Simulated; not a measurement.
# Pd2H7GeRb4, r2SCAN: a self-consistent calculation at fixed positions

Program: an electronic-structure code (development build), plane waves with its own PAW datasets. The cell is a crystal's, with a point defect. It was generated, and needn't be a real material.

## Input

Lengths are in Å, energies in eV and positions fractional. Keys for the starting density, mixing and convergence are left out.

```yaml
crystal:
  lattice:
    - [5.935726, -0.003277, 0.001171]
    - [-0.003277, 5.925719, -0.000348]
    - [0.001706, -0.000507, 8.638337]
  atoms:
    - { symbol: Pd, position: [0.015539, 0.986226, 0.003846] }
    - { symbol: Pd, position: [0.509608, 0.498279, 0.491384] }
    - { symbol: H, position: [0.206617, 0.211431, 0.996835] }
    - { symbol: Ge, position: [0.299334, 0.717356, 0.4975] }
    - { symbol: H, position: [0.800842, 0.790972, 0.00145] }
    - { symbol: H, position: [0.688739, 0.295721, 0.505137] }
    - { symbol: H, position: [0.004688, 0.99603, 0.195181] }
    - { symbol: H, position: [0.509074, 0.506211, 0.690936] }
    - { symbol: H, position: [0.50555, 0.493439, 0.298977] }
    - { symbol: H, position: [0.004091, 0.005263, 0.79791] }
    - { symbol: Rb, position: [0.007125, 0.491711, 0.247914] }
    - { symbol: Rb, position: [0.979581, 0.479695, 0.749359] }
    - { symbol: Rb, position: [0.509993, 0.99467, 0.254171] }
    - { symbol: Rb, position: [0.499589, 0.99751, 0.749772] }
kpoints:
  mp_grid: { grid: [3, 3, 2], shift: [0.0, 0.5, 0.0] }
magnetization:
  spin_polarized: false
scf:
  occupations: { method: fermi_dirac }
  lower_state_search: "off"
hamiltonian:
  pseudopotentials: { kind: paw }
  xc: r2scan
total_charge: -1
basis:
  ecutwfc: 500
```

## Result

- Free energy: -31490.3916 eV per cell, -2249.3137 eV per atom (its zero depends on the PAW datasets)
- Energy extrapolated to zero smearing: -31490.3412 eV per cell
- Valence electrons: 94
- k-points at the start of the run: 10
- Spin: not polarised

Electrons near each atom are the smooth valence density's integral over a sphere (radii in Å: Pd 1.40, H 0.66, Ge 1.40, Rb 1.40). The spheres may overlap, only waves up to 11 Å⁻¹ are summed, and the values aren't ionic charges.

| Atom | Electrons |
|---|---|
| Pd 1 | 17.53 |
| Pd 2 | 18.51 |
| H 3 | 0.65 |
| Ge 4 | 14.68 |
| H 5 | 0.66 |
| H 6 | 0.72 |
| H 7 | 0.68 |
| H 8 | 0.65 |
| H 9 | 0.67 |
| H 10 | 0.64 |
| Rb 11 | 7.51 |
| Rb 12 | 7.51 |
| Rb 13 | 7.51 |
| Rb 14 | 7.51 |

Long-wave Fourier components of the smooth valence density, as its integral over the cell times exp(-iG·r), in electrons:

| h k l | d, Å | Re | Im |
|---|---|---|---|
| 0 0 1 | 8.638 | -12.7 | -1.50 |
| 1 0 0 | 5.936 | -3.58 | -10.6 |
| 0 1 0 | 5.926 | -2.19 | 11.6 |
| 1 0 1 | 4.893 | 35.3 | 8.58 |
| 1 0 -1 | 4.891 | 37.1 | 7.56 |
| 0 1 -1 | 4.887 | 33.5 | -9.96 |
| 0 1 1 | 4.886 | 35.2 | -8.79 |
| 0 0 2 | 4.319 | 16.9 | 1.12 |
| 1 -1 0 | 4.196 | -0.05 | 2.37 |
| 1 1 0 | 4.191 | 19.6 | -3.48 |
| 1 -1 1 | 3.775 | 12.7 | -7.33 |
| 1 -1 -1 | 3.774 | 11.0 | -5.39 |
| 1 1 1 | 3.771 | -11.4 | 0.60 |
| 1 1 -1 | 3.771 | -14.6 | 2.68 |

This state isn't known to be the ground state.
